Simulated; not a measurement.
# Te4PbIn3, PBE: a self-consistent calculation at fixed positions

Program: an electronic-structure code (development build), plane waves with its own PAW datasets. The cell is a crystal's, with a point defect. It was generated, and needn't be a real material.

## Input

Lengths are in Å, energies in eV and positions fractional. Keys for the starting density, mixing and convergence are left out.

```yaml
crystal:
  lattice:
    - [6.540597, 3.685456, -0.093037]
    - [-2.186358, 3.696125, 0.106127]
    - [1.97008, 1.365744, 8.892055]
  atoms:
    - { symbol: Te, position: [0.384742, 0.030191, 0.850282] }
    - { symbol: Te, position: [0.881758, 0.485602, 0.856474] }
    - { symbol: Te, position: [0.191203, 0.990207, 0.483945] }
    - { symbol: Te, position: [0.678524, 0.505701, 0.503321] }
    - { symbol: Pb, position: [0.976806, 0.982498, 0.984425] }
    - { symbol: In, position: [0.523531, 0.51126, 0.00584] }
    - { symbol: In, position: [0.413644, 0.506543, 0.329701] }
    - { symbol: In, position: [0.872939, 0.988505, 0.357779] }
kpoints:
  mp_grid: { grid: [3, 4, 2], shift: [0.5, 0.0, 0.5] }
magnetization:
  spin_polarized: false
scf:
  occupations: { method: fermi_dirac }
  lower_state_search: "off"
hamiltonian:
  pseudopotentials: { kind: paw }
  xc: pbe
basis:
  ecutwfc: 420
```

## Result

- Free energy: -56620.1052 eV per cell, -7077.5132 eV per atom (its zero depends on the PAW datasets)
- Energy extrapolated to zero smearing: -56620.0686 eV per cell
- Valence electrons: 117
- k-points at the start of the run: 12
- Spin: not polarised

Electrons near each atom are the smooth valence density's integral over a sphere (radii in Å: Te 1.40, Pb 1.40, In 1.40). The spheres may overlap, only waves up to 11 Å⁻¹ are summed, and the values aren't ionic charges.

| Atom | Electrons |
|---|---|
| Te 1 | 14.08 |
| Te 2 | 14.31 |
| Te 3 | 14.11 |
| Te 4 | 14.17 |
| Pb 5 | 12.19 |
| In 6 | 11.45 |
| In 7 | 11.43 |
| In 8 | 11.46 |

Long-wave Fourier components of the smooth valence density, as its integral over the cell times exp(-iG·r), in electrons:

| h k l | d, Å | Re | Im |
|---|---|---|---|
| 0 0 1 | 8.913 | -0.25 | 3.43 |
| 1 0 0 | 7.271 | -2.38 | 5.50 |
| 1 0 1 | 6.477 | 1.12 | 4.73 |
| 1 0 -1 | 5.053 | 1.71 | -0.85 |
| 0 0 2 | 4.456 | 30.0 | 44.5 |
| 1 0 2 | 4.306 | 2.59 | 7.74 |
| 0 1 0 | 4.289 | 0.11 | 0.68 |
| 0 1 1 | 3.942 | 1.86 | -1.05 |
| 0 1 -1 | 3.793 | -4.83 | -2.78 |
| 1 -1 0 | 3.749 | 25.1 | -25.6 |
| 2 0 1 | 3.703 | 27.0 | 19.7 |
| 1 1 0 | 3.642 | 22.7 | -22.4 |
| 2 0 0 | 3.636 | 8.13 | 22.4 |
| 1 1 1 | 3.587 | 9.40 | -18.5 |

This state isn't known to be the ground state.
